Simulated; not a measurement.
# Hg2Ca2Rb2, PBE: a self-consistent calculation at fixed positions

Program: an electronic-structure code (development build), plane waves with its own PAW datasets. The cell is a known structure type with other elements put in, at an estimated volume. It was generated, and needn't be a real material.

## Input

Lengths are in Å, energies in eV and positions fractional. Keys for the starting density, mixing and convergence are left out.

```yaml
crystal:
  lattice:
    - [5.163031, 0.0, 0.0]
    - [-2.581515, 4.471317, 0.0]
    - [0.0, 0.0, 7.748227]
  atoms:
    - { symbol: Hg, position: [0.3333, 0.6667, 0.25] }
    - { symbol: Hg, position: [0.6666, 0.3333, 0.75] }
    - { symbol: Ca, position: [0.0, 0.0, 0.0] }
    - { symbol: Ca, position: [0.0, 0.0, 0.5] }
    - { symbol: Rb, position: [0.3333, 0.6667, 0.75] }
    - { symbol: Rb, position: [0.6666, 0.3333, 0.25] }
kpoints:
  mp_grid: { grid: [4, 4, 3], shift: [0.0, 0.0, 0.5] }
magnetization:
  spin_polarized: false
scf:
  occupations: { method: gaussian, width: 0.1782 }
  lower_state_search: "off"
hamiltonian:
  pseudopotentials: { kind: paw }
  xc: pbe
basis:
  ecutwfc: 420
```

## Result

- Free energy: -37793.4144 eV per cell, -6298.9024 eV per atom (its zero depends on the PAW datasets)
- Energy extrapolated to zero smearing: -37793.3495 eV per cell
- Valence electrons: 78
- k-points at the start of the run: 14
- Spin: not polarised

Electrons near each atom are the smooth valence density's integral over a sphere (radii in Å: Hg 1.40, Ca 1.40, Rb 1.40). The spheres may overlap, only waves up to 11 Å⁻¹ are summed, and the values aren't ionic charges.

| Atom | Electrons |
|---|---|
| Hg 1 | 18.65 |
| Hg 2 | 18.65 |
| Ca 3 | 8.38 |
| Ca 4 | 8.38 |
| Rb 5 | 7.61 |
| Rb 6 | 7.61 |

Long-wave Fourier components of the smooth valence density, as its integral over the cell times exp(-iG·r), in electrons:

| h k l | d, Å | Re | Im |
|---|---|---|---|
| 0 1 0 | 4.471 | -7.57 | 0.00 |
| 1 -1 0 | 4.471 | -7.58 | -0.01 |
| 1 0 0 | 4.471 | -7.58 | -0.01 |
| 0 0 2 | 3.874 | -27.4 | 0.00 |
| 0 1 1 | 3.873 | 16.5 | 0.00 |
| 0 1 -1 | 3.873 | -16.5 | 0.00 |
| 1 0 1 | 3.873 | -16.5 | -0.01 |
| 1 0 -1 | 3.873 | 16.5 | 0.01 |
| 1 -1 1 | 3.873 | 16.5 | 0.01 |
| 1 -1 -1 | 3.873 | -16.5 | -0.01 |
| 0 1 2 | 2.928 | 27.0 | 0.00 |
| 0 1 -2 | 2.928 | 27.0 | 0.00 |
| 1 0 2 | 2.928 | 27.0 | 0.01 |
| 1 0 -2 | 2.928 | 27.0 | 0.01 |

This state isn't known to be the ground state.
